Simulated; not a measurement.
# Se2HoRb, r2SCAN: a self-consistent calculation at fixed positions

Program: an electronic-structure code (development build), plane waves with its own PAW datasets. The cell is a known structure type with other elements put in, then strained and with its atoms displaced. It was generated, and needn't be a real material.

## Input

Lengths are in Å, energies in eV and positions fractional. Keys for the starting density, mixing and convergence are left out.

```yaml
crystal:
  lattice:
    - [2.086234, 3.477396, -0.046597]
    - [-2.071571, 3.46893, -0.00715]
    - [-0.078523, -2.373368, 7.647482]
  atoms:
    - { symbol: Se, position: [0.282816, 0.18975, 0.694604] }
    - { symbol: Se, position: [0.8677, 0.811887, 0.29506] }
    - { symbol: Ho, position: [0.578241, 0.454095, 0.532758] }
    - { symbol: Rb, position: [0.034951, 0.018243, 0.017543] }
kpoints:
  mp_grid: { grid: [5, 5, 3], shift: [0.5, 0.0, 0.5] }
magnetization:
  spin_polarized: false
scf:
  occupations: { method: fermi_dirac }
  lower_state_search: standard
hamiltonian:
  pseudopotentials: { kind: paw }
  xc: r2scan
basis:
  ecutwfc: 500
```

## Result

- Free energy: -25568.7435 eV per cell, -6392.1859 eV per atom (its zero depends on the PAW datasets)
- Energy extrapolated to zero smearing: -25568.5692 eV per cell
- Valence electrons: 62
- k-points at the start of the run: 38
- Spin: not polarised

Electrons near each atom are the smooth valence density's integral over a sphere (radii in Å: Se 1.40, Ho 1.40, Rb 1.40). The spheres may overlap, only waves up to 11 Å⁻¹ are summed, and the values aren't ionic charges.

| Atom | Electrons |
|---|---|
| Se 1 | 15.31 |
| Se 2 | 15.13 |
| Ho 3 | 18.96 |
| Rb 4 | 7.52 |

Long-wave Fourier components of the smooth valence density, as the integral over the cell of the density times exp(-iG·r), in electrons:

| h k l | d, Å | Re | Im |
|---|---|---|---|
| 0 0 1 | 7.628 | -20.5 | 2.71 |
| 0 0 2 | 3.814 | -0.85 | -8.69 |
| 0 1 0 | 3.523 | -0.20 | -4.88 |
| 1 0 0 | 3.518 | -2.54 | 3.00 |
| 1 1 -1 | 3.441 | -16.7 | 2.69 |
| 1 0 -1 | 3.435 | -1.88 | 6.82 |
| 0 1 -1 | 3.392 | -5.94 | 7.79 |
| 1 1 0 | 3.309 | 2.04 | 4.11 |
| 0 1 1 | 3.035 | 34.6 | 0.67 |
| 1 0 1 | 2.998 | 30.9 | -17.8 |
| 1 1 -2 | 2.989 | 36.1 | -9.02 |
| 1 0 -2 | 2.850 | -2.59 | -2.83 |
| 0 1 -2 | 2.799 | -0.94 | -8.30 |
| 1 1 1 | 2.746 | 6.95 | -3.85 |

This state isn't known to be the ground state. Spin polarisation was switched off, and a magnetic state may lie much lower.
